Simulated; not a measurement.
# Ba2S6MnW, r2SCAN: a self-consistent calculation at fixed positions

Program: an electronic-structure code (development build), plane waves with its own PAW datasets. The cell is a known structure type with other elements put in, then strained and with its atoms displaced. It was generated, and needn't be a real material.

## Input

Lengths are in Å, energies in eV and positions fractional. Keys for the starting density, mixing and convergence are left out.

```yaml
crystal:
  lattice:
    - [0.020968, 4.6847, 4.69036]
    - [4.708307, -0.00599, 4.717318]
    - [4.70124, 4.704591, 0.001077]
  atoms:
    - { symbol: Ba, position: [0.253343, 0.230442, 0.250622] }
    - { symbol: Ba, position: [0.774137, 0.746928, 0.748363] }
    - { symbol: S, position: [0.735472, 0.291366, 0.221145] }
    - { symbol: S, position: [0.245085, 0.763435, 0.251104] }
    - { symbol: S, position: [0.253325, 0.743369, 0.771652] }
    - { symbol: S, position: [0.734204, 0.261746, 0.764484] }
    - { symbol: S, position: [0.284009, 0.254077, 0.733914] }
    - { symbol: S, position: [0.713424, 0.749317, 0.267424] }
    - { symbol: Mn, position: [0.996648, 0.011995, 0.988387] }
    - { symbol: W, position: [0.517361, 0.487567, 0.479287] }
kpoints:
  mp_grid: { grid: [4, 4, 4], shift: [0.0, 0.0, 0.5] }
magnetization:
  spin_polarized: false
scf:
  occupations: { method: cold, width: 0.0394 }
  lower_state_search: "off"
hamiltonian:
  pseudopotentials: { kind: paw }
  xc: r2scan
basis:
  ecutwfc: 500
```

## Result

- Free energy: -31675.1679 eV per cell, -3167.5168 eV per atom (its zero depends on the PAW datasets)
- Energy extrapolated to zero smearing: -31675.1686 eV per cell
- Valence electrons: 85
- k-points at the start of the run: 32
- Spin: not polarised

Electrons near each atom are the smooth valence density's integral over a sphere (radii in Å: Ba 1.40, S 1.32, Mn 1.40, W 1.40). The spheres may overlap, only waves up to 11 Å⁻¹ are summed, and the values aren't ionic charges.

| Atom | Electrons |
|---|---|
| Ba 1 | 7.35 |
| Ba 2 | 7.35 |
| S 3 | 5.68 |
| S 4 | 5.51 |
| S 5 | 5.45 |
| S 6 | 5.53 |
| S 7 | 5.59 |
| S 8 | 5.62 |
| Mn 9 | 14.56 |
| W 10 | 12.98 |

Long-wave Fourier components of the smooth valence density, as its integral over the cell times exp(-iG·r), in electrons:

| h k l | d, Å | Re | Im |
|---|---|---|---|
| 0 1 0 | 5.441 | 1.22 | -1.55 |
| 1 1 1 | 5.431 | -0.06 | -0.79 |
| 0 0 1 | 5.430 | 2.87 | -0.40 |
| 1 0 0 | 5.399 | 0.06 | 1.25 |
| 1 1 0 | 4.703 | 19.8 | -1.57 |
| 1 0 1 | 4.698 | 19.2 | 2.81 |
| 0 1 1 | 4.694 | 19.3 | 0.76 |
| 0 1 -1 | 3.333 | 20.4 | -2.06 |
| 1 2 1 | 3.333 | 20.7 | 1.56 |
| 1 1 2 | 3.325 | 20.6 | 3.71 |
| 1 -1 0 | 3.316 | 20.5 | -3.44 |
| 2 1 1 | 3.314 | 20.9 | -0.54 |
| 1 0 -1 | 3.313 | 20.7 | -2.73 |
| 1 2 0 | 2.844 | 2.49 | -1.53 |

This state isn't known to be the ground state.
